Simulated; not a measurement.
# MoSr15O16, PBEsol +U: a self-consistent calculation at fixed positions

Program: an electronic-structure code (development build), plane waves with its own PAW datasets. The cell is a crystal's, with a point defect. It was generated, and needn't be a real material.

## Input

Lengths are in Å, energies in eV and positions fractional. Keys for the starting density, mixing and convergence are left out.

```yaml
crystal:
  lattice:
    - [-5.17412435, 5.17412435, 5.17412435]
    - [5.17412435, -5.17412435, 5.17412435]
    - [5.17412435, 5.17412435, -5.17412435]
  atoms:
    - { symbol: Mo, position: [0.0, 0.0, 0.0], spin: 2.0 }
    - { symbol: Sr, position: [0.0, 0.25, 0.75] }
    - { symbol: Sr, position: [0.0, 0.5, 0.5] }
    - { symbol: Sr, position: [0.0, 0.75, 0.25] }
    - { symbol: Sr, position: [0.25, 0.0, 0.75] }
    - { symbol: Sr, position: [0.25, 0.25, 0.5] }
    - { symbol: Sr, position: [0.25, 0.5, 0.25] }
    - { symbol: Sr, position: [0.25, 0.75, 0.0] }
    - { symbol: Sr, position: [0.5, 0.0, 0.5] }
    - { symbol: Sr, position: [0.5, 0.25, 0.25] }
    - { symbol: Sr, position: [0.5, 0.5, 0.0] }
    - { symbol: Sr, position: [0.5, 0.75, 0.75] }
    - { symbol: Sr, position: [0.75, 0.0, 0.25] }
    - { symbol: Sr, position: [0.75, 0.25, 0.0] }
    - { symbol: Sr, position: [0.75, 0.5, 0.75] }
    - { symbol: Sr, position: [0.75, 0.75, 0.5] }
    - { symbol: O, position: [0.5, 0.5, 0.5] }
    - { symbol: O, position: [0.5, 0.75, 0.25] }
    - { symbol: O, position: [0.5, 0.0, 0.0] }
    - { symbol: O, position: [0.5, 0.25, 0.75] }
    - { symbol: O, position: [0.75, 0.5, 0.25] }
    - { symbol: O, position: [0.752860523, 0.752860523, 0.0] }
    - { symbol: O, position: [0.752860523, 0.0, 0.752860523] }
    - { symbol: O, position: [0.75, 0.25, 0.5] }
    - { symbol: O, position: [0.0, 0.5, 0.0] }
    - { symbol: O, position: [0.0, 0.752860523, 0.752860523] }
    - { symbol: O, position: [0.0, 0.0, 0.5] }
    - { symbol: O, position: [0.0, 0.247139477, 0.247139477] }
    - { symbol: O, position: [0.25, 0.5, 0.75] }
    - { symbol: O, position: [0.25, 0.75, 0.5] }
    - { symbol: O, position: [0.247139477, 0.0, 0.247139477] }
    - { symbol: O, position: [0.247139477, 0.247139477, 0.0] }
kpoints:
  mp_grid: { grid: [3, 3, 3], shift: [0.0, 0.0, 0.0] }
magnetization:
  spin_polarized: true
scf:
  occupations: { method: fermi_dirac }
hamiltonian:
  pseudopotentials: { kind: paw }
  xc: pbesol
  hubbard:
    projectors: all-electron-ortho-atomic
    sites: [{ species: Mo, l: d, u_eff: 6.35 }]
basis:
  ecutwfc: 420
total_charge: 2
```

## Result

- Free energy: -66310.6093 eV per cell, -2072.2065 eV per atom (its zero depends on the PAW datasets)
- Energy extrapolated to zero smearing: -66310.4286 eV per cell
- Valence electrons: 258
- k-points at the start of the run: 4
- Spin: collinear

Electrons near each atom are the smooth valence density's integral over a sphere (radii in Å: Mo 1.40, Sr 1.40, O 0.95). The spheres may overlap, only waves up to 11 Å⁻¹ are summed, and the values aren't ionic charges. The spin moments are the program's own, from other spheres that don't overlap.

| Atom | Electrons | Spin moment, μB |
|---|---|---|
| Mo 1 | 11.80 | 2.54 |
| Sr 2 | 8.11 | 0.00 |
| Sr 3 | 8.10 | 0.00 |
| Sr 4 | 8.11 | 0.00 |
| Sr 5 | 8.11 | 0.00 |
| Sr 6 | 8.11 | 0.00 |
| Sr 7 | 8.11 | 0.00 |
| Sr 8 | 8.11 | 0.00 |
| Sr 9 | 8.10 | 0.00 |
| Sr 10 | 8.11 | 0.00 |
| Sr 11 | 8.10 | 0.00 |
| Sr 12 | 8.11 | 0.00 |
| Sr 13 | 8.11 | 0.00 |
| Sr 14 | 8.11 | 0.00 |
| Sr 15 | 8.11 | 0.00 |
| Sr 16 | 8.11 | 0.00 |
| O 17 | 5.57 | 0.00 |
| O 18 | 5.57 | -0.02 |
| O 19 | 5.57 | 0.00 |
| O 20 | 5.57 | -0.02 |
| O 21 | 5.57 | -0.02 |
| O 22 | 5.54 | -0.10 |
| O 23 | 5.54 | -0.10 |
| O 24 | 5.57 | -0.02 |
| O 25 | 5.57 | 0.00 |
| O 26 | 5.54 | -0.10 |
| O 27 | 5.57 | 0.00 |
| O 28 | 5.54 | -0.10 |
| O 29 | 5.57 | -0.02 |
| O 30 | 5.57 | -0.02 |
| O 31 | 5.54 | -0.10 |
| O 32 | 5.54 | -0.10 |

Eigenvalues of the Hubbard occupation matrices (spin up; spin down):

- Mo 1 4d: 0.41 0.41 0.99 0.99 0.99; 0.04 0.04 0.04 0.15 0.15

Long-wave Fourier components of the smooth valence density, as its integral over the cell times exp(-iG·r), in electrons:

| h k l | d, Å | Re | Im |
|---|---|---|---|
| 0 0 1 | 7.317 | 4.18 | 0.00 |
| 0 1 0 | 7.317 | 4.18 | 0.00 |
| 0 1 -1 | 7.317 | 4.18 | 0.00 |
| 1 0 0 | 7.317 | 4.18 | 0.00 |
| 1 0 -1 | 7.317 | 4.18 | 0.00 |
| 1 -1 0 | 7.317 | 4.18 | 0.00 |
| 1 1 -1 | 5.174 | 3.43 | 0.00 |
| 1 -1 1 | 5.174 | 3.43 | 0.00 |
| 1 -1 -1 | 5.174 | 3.43 | 0.00 |
| 0 1 1 | 4.225 | 3.87 | 0.00 |
| 0 1 -2 | 4.225 | 3.87 | 0.00 |
| 0 2 -1 | 4.225 | 3.87 | 0.00 |
| 1 0 1 | 4.225 | 3.87 | 0.00 |
| 1 0 -2 | 4.225 | 3.87 | 0.00 |

This state isn't known to be the ground state.
